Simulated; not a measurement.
# Cu2Cr2S4, PBE with spin-orbit coupling: a self-consistent calculation at fixed positions

Program: an electronic-structure code (development build), plane waves with its own PAW datasets. The cell is a known structure type with other elements put in, at an estimated volume. It was generated, and needn't be a real material. It carries a charge of -1 e.

## Input

Lengths are in Å, energies in eV and positions fractional. Keys for the starting density, mixing and convergence are left out.

```yaml
crystal:
  lattice:
    - [0.0, 5.22967851, 0.0]
    - [5.22967851, 0.0, 0.0]
    - [2.61483875, 2.61483875, -5.1211953]
  atoms:
    - { symbol: Cu, position: [0.0, 0.0, 0.0], spin: 1, spin_axis: [0.0, 1.0, 0.0] }
    - { symbol: Cu, position: [0.75, 0.25, 0.5], spin: 1, spin_axis: [0.0, 1.0, 0.0] }
    - { symbol: Cr, position: [0.5, 0.5, 0.0], spin: 3, spin_axis: [0.0, 1.0, 0.0] }
    - { symbol: Cr, position: [0.25, 0.75, 0.5], spin: 3, spin_axis: [0.0, 1.0, 0.0] }
    - { symbol: S, position: [0.375, 0.397, 0.75] }
    - { symbol: S, position: [0.603, 0.125, 0.25] }
    - { symbol: S, position: [0.875, 0.853, 0.75] }
    - { symbol: S, position: [0.147, 0.625, 0.25] }
kpoints:
  mp_grid: { grid: [4, 4, 4], shift: [0.0, 0.0, 0.0] }
magnetization:
  noncollinear: true
  spin_orbit: true
scf:
  occupations: { method: fermi_dirac }
hamiltonian:
  pseudopotentials: { kind: paw_fr }
  xc: pbe
total_charge: -1
basis:
  ecutwfc: 420
```

## Result

- Free energy: -23608.1143 eV per cell, -2951.0143 eV per atom (its zero depends on the PAW datasets)
- Energy extrapolated to zero smearing: -23608.0423 eV per cell
- Valence electrons: 91
- k-points at the start of the run: 26
- Spin: spinor wavefunctions
- Total spin moment of the cell: about (0.0, 6.4, 0.0) μB

Electrons near each atom are the smooth valence density's integral over a sphere (radii in Å: Cu 1.40, Cr 1.40, S 1.32). The spheres may overlap, only waves up to 11 Å⁻¹ are summed, and the values aren't ionic charges. The spin moments are the program's own, under a smooth weight round each atom that overlaps its neighbours', so an atom can show some of a neighbour's spin and they needn't add up to the total.

| Atom | Electrons | Spin moment (x, y, z), μB |
|---|---|---|
| Cu 1 | 18.74 | 0.00, 0.08, 0.00 |
| Cu 2 | 18.74 | 0.00, 0.08, 0.00 |
| Cr 3 | 14.01 | 0.12, 2.51, 0.00 |
| Cr 4 | 14.01 | -0.12, 2.51, 0.00 |
| S 5 | 5.73 | 0.00, 0.14, 0.00 |
| S 6 | 5.73 | 0.00, 0.14, 0.00 |
| S 7 | 5.73 | 0.00, 0.14, 0.00 |
| S 8 | 5.73 | 0.00, 0.14, 0.00 |

Long-wave Fourier components of the smooth valence density, as the integral over the cell of the density times exp(-iG·r), in electrons:

| h k l | d, Å | Re | Im |
|---|---|---|---|
| 1 0 0 | 4.658 | 4.36 | 4.36 |
| 0 1 0 | 4.658 | 4.36 | -4.36 |
| 0 1 1 | 4.658 | 4.36 | 4.36 |
| 1 0 1 | 4.658 | 4.36 | -4.36 |
| 1 -1 1 | 2.998 | 47.9 | 10.5 |
| 1 -1 -1 | 2.998 | 47.9 | -10.5 |
| 1 1 0 | 2.998 | 47.9 | 10.5 |
| 1 1 2 | 2.998 | 47.9 | -10.5 |
| 0 1 2 | 2.859 | 5.64 | -5.64 |
| 1 0 -1 | 2.859 | 5.64 | -5.64 |
| 0 1 -1 | 2.859 | 5.64 | 5.64 |
| 1 0 2 | 2.859 | 5.64 | 5.64 |
| 0 2 1 | 2.615 | 36.4 | 0.00 |
| 2 0 1 | 2.615 | 36.4 | 0.00 |

This state isn't known to be the ground state.
